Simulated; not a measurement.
# Tl6Tb2, PBE: a self-consistent calculation at fixed positions

Program: an electronic-structure code (development build), plane waves with its own PAW datasets. The cell is disordered. It was generated, and needn't be a real material.

## Input

Lengths are in Å, energies in eV and positions fractional. Keys for the starting density, mixing and convergence are left out.

```yaml
crystal:
  lattice:
    - [6.550752, 1.217671, 0.538583]
    - [-1.430015, 4.94905, -0.34806]
    - [-1.110348, -0.758943, 6.042995]
  atoms:
    - { symbol: Tl, position: [0.028182, 0.829595, 0.534606] }
    - { symbol: Tl, position: [0.025742, 0.301577, 0.237679] }
    - { symbol: Tl, position: [0.498623, 0.883695, 0.595404] }
    - { symbol: Tl, position: [0.069938, 0.79845, 0.989414] }
    - { symbol: Tl, position: [0.410938, 0.151143, 0.171684] }
    - { symbol: Tl, position: [0.749418, 0.345763, 0.550273] }
    - { symbol: Tb, position: [0.279016, 0.374343, 0.724457] }
    - { symbol: Tb, position: [0.661908, 0.679704, 0.159542] }
kpoints:
  mp_grid: { grid: [3, 4, 3], shift: [0.0, 0.5, 0.0] }
magnetization:
  spin_polarized: false
scf:
  occupations: { method: fermi_dirac }
  lower_state_search: "off"
hamiltonian:
  pseudopotentials: { kind: paw }
  xc: pbe
basis:
  ecutwfc: 420
```

## Result

- Free energy: -88540.9597 eV per cell, -11067.6200 eV per atom (its zero depends on the PAW datasets)
- Energy extrapolated to zero smearing: -88540.0946 eV per cell
- Valence electrons: 116
- k-points at the start of the run: 18
- Spin: not polarised

Electrons near each atom are the smooth valence density's integral over a sphere (radii in Å: Tl 1.40, Tb 1.40). The spheres may overlap, only waves up to 11 Å⁻¹ are summed, and the values aren't ionic charges.

| Atom | Electrons |
|---|---|
| Tl 1 | 11.47 |
| Tl 2 | 11.46 |
| Tl 3 | 11.42 |
| Tl 4 | 11.48 |
| Tl 5 | 11.50 |
| Tl 6 | 11.43 |
| Tb 7 | 16.93 |
| Tb 8 | 16.92 |

Long-wave Fourier components of the smooth valence density, as the integral over the cell of the density times exp(-iG·r), in electrons:

| h k l | d, Å | Re | Im |
|---|---|---|---|
| 1 0 0 | 6.589 | -0.37 | -5.60 |
| 0 0 1 | 6.079 | -6.95 | -5.54 |
| 0 1 0 | 5.080 | -5.10 | 2.12 |
| 1 0 -1 | 4.803 | -16.4 | -3.89 |
| 1 -1 0 | 4.279 | 11.2 | -7.53 |
| 0 1 -1 | 4.216 | -3.87 | 10.5 |
| 1 0 1 | 4.195 | 16.6 | -5.68 |
| 1 1 0 | 3.808 | -15.1 | -2.13 |
| 0 1 1 | 3.642 | 1.03 | 3.86 |
| 1 -1 1 | 3.561 | 7.98 | -7.82 |
| 1 1 -1 | 3.542 | 14.1 | -7.17 |
| 1 -1 -1 | 3.440 | 16.8 | -0.53 |
| 2 0 0 | 3.294 | 5.27 | -10.6 |
| 2 0 -1 | 3.076 | 8.76 | 5.87 |

This state isn't known to be the ground state. Spin polarisation was switched off, and a magnetic state may lie much lower.
